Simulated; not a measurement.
# Au2TmSnLiPd2, a composed functional: a self-consistent calculation at fixed positions

Program: an electronic-structure code (development build), plane waves with its own PAW datasets. The cell is a stack of two films. It was generated, and needn't be a real material.

## Input

Lengths are in Å, energies in eV and positions fractional. Keys for the starting density, mixing and convergence are left out.

```yaml
crystal:
  lattice:
    - [4.136959, 0.002169, -0.000715]
    - [2.066157, -4.42737, -0.000659]
    - [-0.001385, 0.000547, 8.029442]
  atoms:
    - { symbol: Au, position: [0.135865, 0.56532, 0.050129] }
    - { symbol: Au, position: [0.662186, 0.435152, 0.33478] }
    - { symbol: Tm, position: [0.363233, 0.976038, 0.227583], spin: 2.0 }
    - { symbol: Sn, position: [0.792984, 0.674165, 0.731919] }
    - { symbol: Li, position: [0.113034, 0.051294, 0.564429] }
    - { symbol: Pd, position: [0.222379, 0.936269, 0.852366], spin: 1.0 }
    - { symbol: Pd, position: [0.496335, 0.352623, 0.62774], spin: 1.0 }
kpoints:
  mp_grid: { grid: [5, 4, 3], shift: [0.5, 0.0, 0.0] }
magnetization:
  spin_polarized: true
scf:
  occupations: { method: fermi_dirac }
hamiltonian:
  pseudopotentials: { kind: paw }
  xc: { exchange: r2scan, correlation: pbesol }
basis:
  ecutwfc: 500
```

## Result

- Free energy: -59531.6360 eV per cell, -8504.5194 eV per atom (its zero depends on the PAW datasets)
- Energy extrapolated to zero smearing: -59531.5620 eV per cell
- Valence electrons: 114
- k-points at the start of the run: 31
- Spin: collinear
- Total spin moment of the cell: about 1.6 μB

Electrons near each atom are the smooth valence density's integral over a sphere (radii in Å: Au 1.40, Tm 1.40, Sn 1.40, Li 1.40, Pd 1.40). The spheres may overlap, only waves up to 11 Å⁻¹ are summed, and the values aren't ionic charges. The spin moments are the program's own, from other spheres that don't overlap.

| Atom | Electrons | Spin moment, μB |
|---|---|---|
| Au 1 | 17.89 | 0.00 |
| Au 2 | 18.02 | 0.00 |
| Tm 3 | 20.86 | 1.54 |
| Sn 4 | 12.44 | 0.00 |
| Li 5 | 3.05 | 0.00 |
| Pd 6 | 17.47 | 0.00 |
| Pd 7 | 17.41 | 0.00 |

Long-wave Fourier components of the smooth valence density, as its integral over the cell times exp(-iG·r), in electrons:

| h k l | d, Å | Re | Im |
|---|---|---|---|
| 0 0 1 | 8.029 | 5.32 | -2.51 |
| 0 1 0 | 4.428 | -7.36 | 5.49 |
| 0 0 2 | 4.015 | -25.4 | -5.40 |
| 0 1 -1 | 3.878 | 14.0 | 20.7 |
| 0 1 1 | 3.878 | 3.60 | 17.5 |
| 1 0 0 | 3.750 | -16.7 | -17.6 |
| 1 1 0 | 3.747 | 4.78 | -13.7 |
| 1 0 -1 | 3.398 | 22.4 | -33.3 |
| 1 0 1 | 3.397 | 14.6 | -14.3 |
| 1 1 -1 | 3.396 | 1.71 | -1.89 |
| 1 1 1 | 3.395 | -24.2 | 5.13 |
| 0 1 -2 | 2.975 | -11.3 | -14.1 |
| 0 1 2 | 2.974 | -21.2 | 4.81 |
| 1 0 -2 | 2.741 | 21.8 | -9.51 |

This state isn't known to be the ground state. An open f shell has many self-consistent states, and a run often ends in a higher one.
